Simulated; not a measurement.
# Be2, PBE with spin-orbit coupling: a self-consistent calculation at fixed positions

Program: an electronic-structure code (development build), plane waves with its own PAW datasets. The cell is a crystal's, with a point defect. It was generated, and needn't be a real material.

## Input

Lengths are in Å, energies in eV and positions fractional. Keys for the starting density, mixing and convergence are left out.

```yaml
crystal:
  lattice:
    - [0.023825, 2.200617, 2.194403]
    - [2.205944, 0.094732, 2.123496]
    - [2.260673, 2.184438, 0.040003]
  atoms:
    - { symbol: Be, position: [0.336583, 0.233039, 0.26171] }
    - { symbol: Be, position: [0.692083, 0.786727, 0.837299] }
kpoints:
  mp_grid: { grid: [7, 7, 7], shift: [0.5, 0.0, 0.5] }
magnetization:
  noncollinear: true
  spin_orbit: true
scf:
  occupations: { method: fermi_dirac }
hamiltonian:
  pseudopotentials: { kind: paw_fr }
  xc: pbe
basis:
  ecutwfc: 420
```

## Result

- Free energy: -183.1379 eV per cell, -91.5689 eV per atom (its zero depends on the PAW datasets)
- Energy extrapolated to zero smearing: -183.1241 eV per cell
- Valence electrons: 4
- k-points at the start of the run: 172
- Spin: spinor wavefunctions, with every site's spin moment under 0.01 μB

Electrons near each atom are the smooth valence density's integral over a sphere (radii in Å: Be 1.31). The spheres may overlap, only waves up to 11 Å⁻¹ are summed, and the values aren't ionic charges.

| Atom | Electrons |
|---|---|
| Be 1 | 2.01 |
| Be 2 | 2.01 |

Long-wave Fourier components of the smooth valence density, as its integral over the cell times exp(-iG·r), in electrons:

| h k l | d, Å | Re | Im |
|---|---|---|---|
| 1 1 1 | 2.564 | 0.05 | -0.02 |
| 1 0 0 | 2.528 | -0.37 | 0.03 |
| 0 0 1 | 2.499 | 0.18 | -0.06 |
| 0 1 0 | 2.417 | 0.11 | -0.01 |
| 0 1 1 | 2.220 | -0.19 | 0.07 |
| 1 0 1 | 2.142 | -0.11 | 0.05 |
| 1 1 0 | 2.137 | -0.09 | 0.01 |
| 1 1 2 | 1.570 | -0.10 | 0.09 |
| 2 1 1 | 1.554 | -0.10 | 0.06 |
| 1 0 -1 | 1.552 | -0.10 | -0.02 |
| 1 2 1 | 1.528 | -0.11 | 0.06 |
| 1 -1 0 | 1.514 | -0.09 | 0.00 |
| 0 1 -1 | 1.475 | -0.11 | -0.03 |
| 1 2 2 | 1.344 | -0.03 | 0.04 |

This state isn't known to be the ground state.
